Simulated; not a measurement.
# SnAuTm, r2SCAN: a self-consistent calculation at fixed positions

Program: an electronic-structure code (development build), plane waves with its own PAW datasets. The cell is a known structure type with other elements put in, then strained and with its atoms displaced. It was generated, and needn't be a real material.

## Input

Lengths are in Å, energies in eV and positions fractional. Keys for the starting density, mixing and convergence are left out.

```yaml
crystal:
  lattice:
    - [0.037249, 3.37816, 3.473366]
    - [3.359175, 0.008042, 3.502573]
    - [3.34231, 3.390502, 0.024907]
  atoms:
    - { symbol: Sn, position: [0.060446, 0.921855, 0.021803] }
    - { symbol: Au, position: [0.669534, 0.777096, 0.781625] }
    - { symbol: Tm, position: [0.414113, 0.570178, 0.52787] }
kpoints:
  mp_grid: { grid: [5, 5, 5], shift: [0.0, 0.5, 0.0] }
magnetization:
  spin_polarized: false
scf:
  occupations: { method: fermi_dirac, width: 0.1489 }
  lower_state_search: standard
hamiltonian:
  pseudopotentials: { kind: paw }
  xc: r2scan
basis:
  ecutwfc: 500
```

## Result

- Free energy: -32125.3265 eV per cell, -10708.4422 eV per atom (its zero depends on the PAW datasets)
- Energy extrapolated to zero smearing: -32125.0105 eV per cell
- Valence electrons: 56
- k-points at the start of the run: 63
- Spin: not polarised

Electrons near each atom are the smooth valence density's integral over a sphere (radii in Å: Sn 1.40, Au 1.40, Tm 1.40). The spheres may overlap, only waves up to 11 Å⁻¹ are summed, and the values aren't ionic charges.

| Atom | Electrons |
|---|---|
| Sn 1 | 12.45 |
| Au 2 | 18.09 |
| Tm 3 | 20.93 |

Long-wave Fourier components of the smooth valence density, as its integral over the cell times exp(-iG·r), in electrons:

| h k l | d, Å | Re | Im |
|---|---|---|---|
| 1 1 1 | 3.947 | -6.00 | -13.0 |
| 0 1 0 | 3.934 | -5.06 | 26.4 |
| 0 0 1 | 3.909 | -5.00 | 15.7 |
| 1 0 0 | 3.889 | -13.0 | -0.50 |
| 1 1 0 | 3.475 | 13.6 | -1.64 |
| 1 0 1 | 3.380 | 11.2 | -2.34 |
| 0 1 1 | 3.332 | 9.98 | -1.94 |
| 0 1 -1 | 2.425 | 27.9 | 0.52 |
| 1 2 1 | 2.424 | 27.1 | -4.16 |
| 2 1 1 | 2.421 | 25.7 | 9.16 |
| 1 0 -1 | 2.386 | 23.4 | 13.3 |
| 1 1 2 | 2.380 | 28.5 | -4.96 |
| 1 -1 0 | 2.366 | 18.6 | 12.0 |
| 2 2 1 | 2.092 | -10.2 | 6.85 |

This state isn't known to be the ground state.
